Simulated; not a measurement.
# Li2ZrTeGe6, r2SCAN: a self-consistent calculation at fixed positions

Program: an electronic-structure code (development build), plane waves with its own PAW datasets. The cell is a known structure type with other elements put in, at an estimated volume. It was generated, and needn't be a real material.

## Input

Lengths are in Å, energies in eV and positions fractional. Keys for the starting density, mixing and convergence are left out.

```yaml
crystal:
  lattice:
    - [2.916466, 5.051464, 0.0]
    - [-2.916466, 5.051464, 0.0]
    - [-2.916466, 1.683818, 5.205721]
  atoms:
    - { symbol: Li, position: [0.286, 0.428, 0.858] }
    - { symbol: Li, position: [0.765, 0.47, 0.295] }
    - { symbol: Zr, position: [0.0002, 0.9996, 0.0006] }
    - { symbol: Te, position: [0.4942, 0.0116, 0.4826] }
    - { symbol: Ge, position: [0.127, 0.162, 0.213] }
    - { symbol: Ge, position: [0.711, 0.914, 0.213] }
    - { symbol: Ge, position: [0.375, 0.498, 0.213] }
    - { symbol: Ge, position: [0.223, 0.16, 0.731] }
    - { symbol: Ge, position: [0.617, 0.492, 0.731] }
    - { symbol: Ge, position: [0.891, 0.886, 0.731] }
kpoints:
  mp_grid: { grid: [4, 4, 4], shift: [0.0, 0.0, 0.0] }
magnetization:
  spin_polarized: false
scf:
  occupations: { method: tetrahedron }
  lower_state_search: "off"
hamiltonian:
  pseudopotentials: { kind: paw }
  xc: r2scan
basis:
  ecutwfc: 500
```

## Result

- Free energy: -37397.8578 eV per cell, -3739.7858 eV per atom (its zero depends on the PAW datasets)
- Valence electrons: 118
- k-points at the start of the run: 14
- Spin: not polarised

Electrons near each atom are the smooth valence density's integral over a sphere (radii in Å: Li 1.40, Zr 1.40, Te 1.40, Ge 1.40). The spheres may overlap, only waves up to 11 Å⁻¹ are summed, and the values aren't ionic charges.

| Atom | Electrons |
|---|---|
| Li 1 | 3.72 |
| Li 2 | 3.33 |
| Zr 3 | 11.55 |
| Te 4 | 15.30 |
| Ge 5 | 13.63 |
| Ge 6 | 13.63 |
| Ge 7 | 13.63 |
| Ge 8 | 13.39 |
| Ge 9 | 13.39 |
| Ge 10 | 13.39 |

Long-wave Fourier components of the smooth valence density, as its integral over the cell times exp(-iG·r), in electrons:

| h k l | d, Å | Re | Im |
|---|---|---|---|
| 0 0 1 | 5.206 | 1.40 | -1.22 |
| 1 0 0 | 4.806 | -4.41 | -2.07 |
| 1 1 0 | 4.806 | -4.41 | 2.07 |
| 0 1 1 | 4.806 | -4.41 | -2.07 |
| 0 1 0 | 4.241 | 23.5 | -8.92 |
| 1 0 -1 | 4.241 | 23.5 | -8.92 |
| 1 1 1 | 4.241 | 23.5 | 8.92 |
| 0 1 2 | 3.089 | 10.5 | 2.21 |
| 1 0 1 | 3.089 | 10.5 | 2.21 |
| 1 1 -1 | 3.089 | 10.5 | -2.21 |
| 1 -1 -1 | 2.917 | -7.96 | -1.04 |
| 1 2 1 | 2.917 | -7.96 | -1.04 |
| 2 1 0 | 2.917 | -7.96 | 1.04 |
| 0 1 -1 | 2.657 | -2.43 | 0.93 |

This state isn't known to be the ground state.
